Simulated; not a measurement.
# Rh2B2Lu2, a composed functional: a self-consistent calculation at fixed positions

Program: an electronic-structure code (development build), plane waves with its own PAW datasets. The system is an isolated atom, molecule or cluster in a periodic box.

## Input

Lengths are in Å, energies in eV and positions fractional. Keys for the starting density, mixing and convergence are left out.

```yaml
crystal:
  lattice:
    - [11.102113, 0.0, 0.0]
    - [0.0, 12.634215, 0.0]
    - [0.0, 0.0, 14.264126]
  atoms:
    - { symbol: Rh, position: [0.50469797, 0.500982451, 0.512528757], spin: 1 }
    - { symbol: B, position: [0.507487977, 0.363442744, 0.596159893] }
    - { symbol: Lu, position: [0.586401817, 0.375567699, 0.34806715] }
    - { symbol: B, position: [0.493208956, 0.636557256, 0.42963412] }
    - { symbol: Lu, position: [0.413997719, 0.62310033, 0.678086572] }
    - { symbol: Rh, position: [0.413598183, 0.552323865, 0.321913428], spin: 1 }
kpoints:
  mp_grid: { grid: [1, 1, 1], shift: [0, 0, 0] }
magnetization:
  spin_polarized: true
scf:
  occupations: { method: gaussian, width: 0.1154 }
hamiltonian:
  pseudopotentials: { kind: paw }
  xc:
    exchange: hjs_pbesol
    correlation: pbesol
    exx: { coeff: 0.311, omega: 0.231 }
basis:
  ecutwfc: 420
```

## Result

- Free energy: -42319.2991 eV per cell, -7053.2165 eV per atom (its zero depends on the PAW datasets)
- Energy extrapolated to zero smearing: -42319.2991 eV per cell
- Valence electrons: 90
- k-points at the start of the run: 1
- Spin: collinear
- Total spin moment of the cell: about 2.0 μB

Electrons near each atom are the smooth valence density's integral over a sphere (radii in Å: Rh 1.40, B 1.15, Lu 1.40). The spheres may overlap, only waves up to 11 Å⁻¹ are summed, and the values aren't ionic charges. The spin moments are the program's own, from other spheres that don't overlap.

| Atom | Electrons | Spin moment, μB |
|---|---|---|
| Rh 1 | 16.30 | -0.12 |
| B 2 | 2.14 | 0.36 |
| Lu 3 | 22.54 | 0.05 |
| B 4 | 2.42 | 0.02 |
| Lu 5 | 22.49 | 0.10 |
| Rh 6 | 16.11 | 0.17 |

Long-wave Fourier components of the smooth valence density, as its integral over the cell times exp(-iG·r), in electrons:

| h k l | d, Å | Re | Im |
|---|---|---|---|
| 0 0 1 | 14.264 | -53.8 | -11.2 |
| 0 1 0 | 12.634 | -70.5 | 5.31 |
| 1 0 0 | 11.102 | -77.3 | -7.90 |
| 0 1 1 | 9.458 | 22.0 | 10.6 |
| 0 1 -1 | 9.458 | 64.6 | -10.9 |
| 1 0 1 | 8.761 | 60.2 | 10.5 |
| 1 0 -1 | 8.761 | 34.3 | -7.60 |
| 1 1 0 | 8.340 | 80.4 | 2.91 |
| 1 -1 0 | 8.340 | 41.5 | 11.7 |
| 1 1 1 | 7.199 | -37.7 | -11.9 |
| 1 1 -1 | 7.199 | -58.0 | 8.82 |
| 1 -1 1 | 7.199 | -53.6 | -8.99 |
| 1 -1 -1 | 7.199 | -3.97 | 5.15 |
| 0 0 2 | 7.132 | -12.9 | 13.0 |

This state isn't known to be the ground state.
